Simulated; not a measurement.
# Cu2Ba2Te6Y2, PBE: a self-consistent calculation at fixed positions

Program: an electronic-structure code (development build), plane waves with its own PAW datasets. The cell matches entry 1522271 of the Crystallography Open Database, at 1.026 times its volume per atom.

## Input

Lengths are in Å, energies in eV and positions fractional. Keys for the starting density, mixing and convergence are left out.

```yaml
crystal:
  lattice:
    - [4.439227, 0.0, 0.0]
    - [2.219614, -7.416868, 0.0]
    - [0.0, 0.0, -11.385039]
  atoms:
    - { symbol: Cu, position: [0.4673, 0.0654, 0.75] }
    - { symbol: Cu, position: [0.5327, 0.9346, 0.25] }
    - { symbol: Ba, position: [0.74997, 0.50006, 0.75] }
    - { symbol: Ba, position: [0.25003, 0.49994, 0.25] }
    - { symbol: Te, position: [0.3622, 0.2756, 0.94085] }
    - { symbol: Te, position: [0.6378, 0.7244, 0.44085] }
    - { symbol: Te, position: [0.6378, 0.7244, 0.05915] }
    - { symbol: Te, position: [0.3622, 0.2756, 0.55915] }
    - { symbol: "Y", position: [0.0, 0.0, 0.0] }
    - { symbol: "Y", position: [0.0, 0.0, 0.5] }
    - { symbol: Te, position: [0.07094, 0.85812, 0.75] }
    - { symbol: Te, position: [0.92906, 0.14188, 0.25] }
kpoints:
  mp_grid: { grid: [4, 3, 2], shift: [0.0, 0.0, 0.5] }
magnetization:
  spin_polarized: false
scf:
  occupations: { method: fermi_dirac }
  lower_state_search: "off"
hamiltonian:
  pseudopotentials: { kind: paw }
  xc: pbe
basis:
  ecutwfc: 420
```

## Result

- Free energy: -74741.6705 eV per cell, -6228.4725 eV per atom (its zero depends on the PAW datasets)
- Energy extrapolated to zero smearing: -74741.6679 eV per cell
- Valence electrons: 176
- k-points at the start of the run: 7
- Spin: not polarised

Electrons near each atom are the smooth valence density's integral over a sphere (radii in Å: Cu 1.40, Ba 1.40, Te 1.40, Y 1.40). The spheres may overlap, only waves up to 11 Å⁻¹ are summed, and the values aren't ionic charges.

| Atom | Electrons |
|---|---|
| Cu 1 | 18.41 |
| Cu 2 | 18.41 |
| Ba 3 | 7.33 |
| Ba 4 | 7.33 |
| Te 5 | 14.22 |
| Te 6 | 14.22 |
| Te 7 | 14.22 |
| Te 8 | 14.22 |
| Y 9 | 8.81 |
| Y 10 | 8.81 |
| Te 11 | 14.26 |
| Te 12 | 14.26 |

Long-wave Fourier components of the smooth valence density, as its integral over the cell times exp(-iG·r), in electrons:

| h k l | d, Å | Re | Im |
|---|---|---|---|
| 0 1 0 | 7.417 | 44.7 | 0.00 |
| 0 1 1 | 6.215 | 12.5 | 0.00 |
| 0 1 -1 | 6.215 | -12.5 | 0.00 |
| 0 0 2 | 5.692 | -19.1 | 0.00 |
| 0 1 2 | 4.516 | -25.5 | 0.00 |
| 0 1 -2 | 4.516 | -25.5 | 0.00 |
| 1 0 0 | 4.253 | -27.5 | 0.00 |
| 1 1 0 | 4.253 | -27.5 | 0.00 |
| 1 0 1 | 3.984 | 19.3 | 0.00 |
| 1 0 -1 | 3.984 | -19.3 | 0.00 |
| 1 1 1 | 3.984 | -19.3 | 0.00 |
| 1 1 -1 | 3.984 | 19.3 | 0.00 |
| 0 2 0 | 3.708 | -3.12 | 0.00 |
| 0 2 1 | 3.526 | -3.17 | 0.00 |

This state isn't known to be the ground state.
